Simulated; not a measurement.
# Si2Au2Yb2, PBE: a self-consistent calculation at fixed positions

Program: an electronic-structure code (development build), plane waves with its own PAW datasets. The cell matches entry 8103429 of the Crystallography Open Database, at 0.971 times its volume per atom.

## Input

Lengths are in Å, energies in eV and positions fractional. Keys for the starting density, mixing and convergence are left out.

```yaml
crystal:
  lattice:
    - [-2.177211, 3.477497, 3.749339]
    - [4.354422, 0.0, 0.0]
    - [2.177211, 3.477497, -3.749339]
  atoms:
    - { symbol: Si, position: [0.656, 0.341, 0.974] }
    - { symbol: Si, position: [0.026, 0.341, 0.344] }
    - { symbol: Au, position: [0.2275, 0.0057, 0.2161] }
    - { symbol: Au, position: [0.7839, 0.0057, 0.7725] }
    - { symbol: Yb, position: [0.6371, 0.6371, 0.3629] }
    - { symbol: Yb, position: [0.2077, 0.7077, 0.7923] }
kpoints:
  mp_grid: { grid: [4, 5, 4], shift: [0.5, 0.5, 0.5] }
magnetization:
  spin_polarized: false
scf:
  occupations: { method: fermi_dirac }
  lower_state_search: "off"
hamiltonian:
  pseudopotentials: { kind: paw }
  xc: pbe
basis:
  ecutwfc: 420
```

## Result

- Free energy: -55164.6731 eV per cell, -9194.1122 eV per atom (its zero depends on the PAW datasets)
- Energy extrapolated to zero smearing: -55164.5719 eV per cell
- Valence electrons: 94
- k-points at the start of the run: 26
- Spin: not polarised

Electrons near each atom are the smooth valence density's integral over a sphere (radii in Å: Si 1.40, Au 1.40, Yb 1.40). The spheres may overlap, only waves up to 11 Å⁻¹ are summed, and the values aren't ionic charges.

| Atom | Electrons |
|---|---|
| Si 1 | 3.53 |
| Si 2 | 3.53 |
| Au 3 | 18.08 |
| Au 4 | 18.08 |
| Yb 5 | 22.16 |
| Yb 6 | 22.13 |

Long-wave Fourier components of the smooth valence density, as its integral over the cell times exp(-iG·r), in electrons:

| h k l | d, Å | Re | Im |
|---|---|---|---|
| 0 0 1 | 5.099 | -1.28 | 2.66 |
| 1 0 0 | 5.099 | -1.28 | -2.66 |
| 1 -1 -1 | 3.766 | 8.84 | 27.8 |
| 0 1 0 | 3.766 | 8.84 | 27.8 |
| 1 0 -1 | 3.749 | 7.35 | -26.3 |
| 0 1 1 | 3.691 | 3.39 | 0.00 |
| 1 -1 0 | 3.691 | 3.39 | 0.00 |
| 1 0 1 | 3.478 | 8.84 | 0.00 |
| 0 1 -1 | 2.630 | 14.5 | -8.01 |
| 1 1 0 | 2.630 | 14.5 | -8.01 |
| 1 -1 -2 | 2.630 | 14.5 | -8.01 |
| 2 -1 -1 | 2.630 | 14.5 | -8.01 |
| 0 1 2 | 2.555 | -31.6 | -26.8 |
| 1 1 1 | 2.555 | -31.6 | 26.8 |

This state isn't known to be the ground state.
